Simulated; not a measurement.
# SrN2C, a composed functional: a self-consistent calculation at fixed positions

Program: an electronic-structure code (development build), plane waves with its own PAW datasets. The cell matches entry 2204347 of the Crystallography Open Database, at 0.987 times its volume per atom.

## Input

Lengths are in Å, energies in eV and positions fractional. Keys for the starting density, mixing and convergence are left out.

```yaml
crystal:
  lattice:
    - [1.977593, 3.425289, 0.0]
    - [-1.977593, 3.425289, 0.0]
    - [-1.977593, 1.14176, 4.986617]
  atoms:
    - { symbol: Sr, position: [0.5, 0.0, 0.5001] }
    - { symbol: "N", position: [0.082, 0.836, 0.246] }
    - { symbol: "N", position: [0.918, 0.164, 0.754] }
    - { symbol: C, position: [0.0, 0.0, 0.0] }
kpoints:
  mp_grid: { grid: [5, 6, 4], shift: [0.5, 0.0, 0.0] }
magnetization:
  spin_polarized: false
scf:
  occupations: { method: fermi_dirac }
  lower_state_search: "off"
hamiltonian:
  pseudopotentials: { kind: paw }
  xc: { exchange: r2scan, correlation: pbe }
basis:
  ecutwfc: 500
```

## Result

- Free energy: -4580.1017 eV per cell, -1145.0254 eV per atom (its zero depends on the PAW datasets)
- Energy extrapolated to zero smearing: -4580.1017 eV per cell
- Valence electrons: 24
- k-points at the start of the run: 62
- Spin: not polarised

Electrons near each atom are the smooth valence density's integral over a sphere (radii in Å: Sr 1.40, N 1.02, C 1.06). The spheres may overlap, only waves up to 11 Å⁻¹ are summed, and the values aren't ionic charges.

| Atom | Electrons |
|---|---|
| Sr 1 | 8.05 |
| N 2 | 5.39 |
| N 3 | 5.39 |
| C 4 | 5.26 |

Long-wave Fourier components of the smooth valence density, as the integral over the cell of the density times exp(-iG·r), in electrons:

| h k l | d, Å | Re | Im |
|---|---|---|---|
| 0 0 1 | 4.987 | -3.90 | 0.00 |
| 0 1 1 | 3.339 | 3.80 | 0.00 |
| 1 1 0 | 3.339 | 3.80 | 0.00 |
| 1 0 0 | 3.339 | 3.80 | 0.00 |
| 0 1 0 | 3.114 | 10.8 | 0.00 |
| 1 1 1 | 3.114 | 10.8 | 0.00 |
| 1 0 -1 | 3.114 | 10.8 | 0.00 |
| 1 1 -1 | 2.526 | 2.58 | 0.00 |
| 1 0 1 | 2.526 | 2.58 | 0.00 |
| 0 1 2 | 2.526 | 2.58 | 0.00 |
| 0 0 2 | 2.493 | -0.64 | 0.00 |
| 0 1 -1 | 2.253 | -6.03 | 0.00 |
| 1 0 -2 | 2.253 | -6.03 | 0.00 |
| 1 1 2 | 2.253 | -6.03 | 0.00 |

This state isn't known to be the ground state.
